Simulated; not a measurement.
# N2Pr2, a composed functional: a self-consistent calculation at fixed positions

Program: an electronic-structure code (development build), plane waves with its own PAW datasets. The cell is a known structure type with other elements put in, at an estimated volume. It was generated, and needn't be a real material.

## Input

Lengths are in Å, energies in eV and positions fractional. Keys for the starting density, mixing and convergence are left out.

```yaml
crystal:
  lattice:
    - [2.591754, 5.183508, 2.591754]
    - [2.591754, 0.0, 2.591754]
    - [-2.591754, 0.0, 2.591754]
  atoms:
    - { symbol: "N", position: [0.0, 0.5, 0.5] }
    - { symbol: "N", position: [0.5, 0.5, 0.0] }
    - { symbol: Pr, position: [0.0, 0.0, 0.0], spin: 2.0 }
    - { symbol: Pr, position: [0.5, 0.0, 0.5], spin: 2.0 }
kpoints:
  mp_grid: { grid: [4, 6, 5], shift: [0.5, 0.5, 0.5] }
magnetization:
  spin_polarized: true
scf:
  occupations: { method: fermi_dirac }
hamiltonian:
  pseudopotentials: { kind: paw }
  xc: { exchange: r2scan, correlation: pbe }
basis:
  ecutwfc: 500
```

## Result

- Free energy: -14671.9377 eV per cell, -3667.9844 eV per atom (its zero depends on the PAW datasets)
- Energy extrapolated to zero smearing: -14671.9194 eV per cell
- Valence electrons: 36
- k-points at the start of the run: 60 (the crystal's symmetry wasn't imposed)
- Spin: collinear
- Total spin moment of the cell: about 4.0 μB

Electrons near each atom are the smooth valence density's integral over a sphere (radii in Å: N 1.02, Pr 1.40). The spheres may overlap, only waves up to 11 Å⁻¹ are summed, and the values aren't ionic charges. The spin moments are the program's own, from other spheres that don't overlap.

| Atom | Electrons | Spin moment, μB |
|---|---|---|
| N 1 | 4.79 | -0.12 |
| N 2 | 4.79 | -0.12 |
| Pr 3 | 10.42 | 1.92 |
| Pr 4 | 10.42 | 1.92 |

Long-wave Fourier components of the smooth valence density, as its integral over the cell times exp(-iG·r), in electrons:

| h k l | d, Å | Re | Im |
|---|---|---|---|
| 0 1 0 | 2.993 | 4.10 | 0.00 |
| 1 0 1 | 2.993 | 4.13 | 0.00 |
| 1 0 -1 | 2.993 | 4.13 | 0.00 |
| 2 1 0 | 2.993 | 4.10 | 0.00 |
| 1 1 -1 | 2.592 | 15.1 | 0.00 |
| 1 1 1 | 2.592 | 15.1 | 0.00 |
| 2 0 0 | 2.592 | 15.1 | 0.00 |
| 2 0 1 | 2.116 | 0.05 | 0.00 |
| 2 0 -1 | 2.116 | -0.05 | 0.00 |
| 0 0 2 | 1.833 | 6.87 | 0.00 |
| 1 -1 -1 | 1.833 | 6.84 | 0.00 |
| 2 2 0 | 1.833 | 6.81 | 0.00 |
| 1 -1 1 | 1.833 | 6.84 | 0.00 |
| 3 1 1 | 1.833 | 6.84 | 0.00 |

This state isn't known to be the ground state. An open f shell has many self-consistent states, and a run often ends in a higher one.
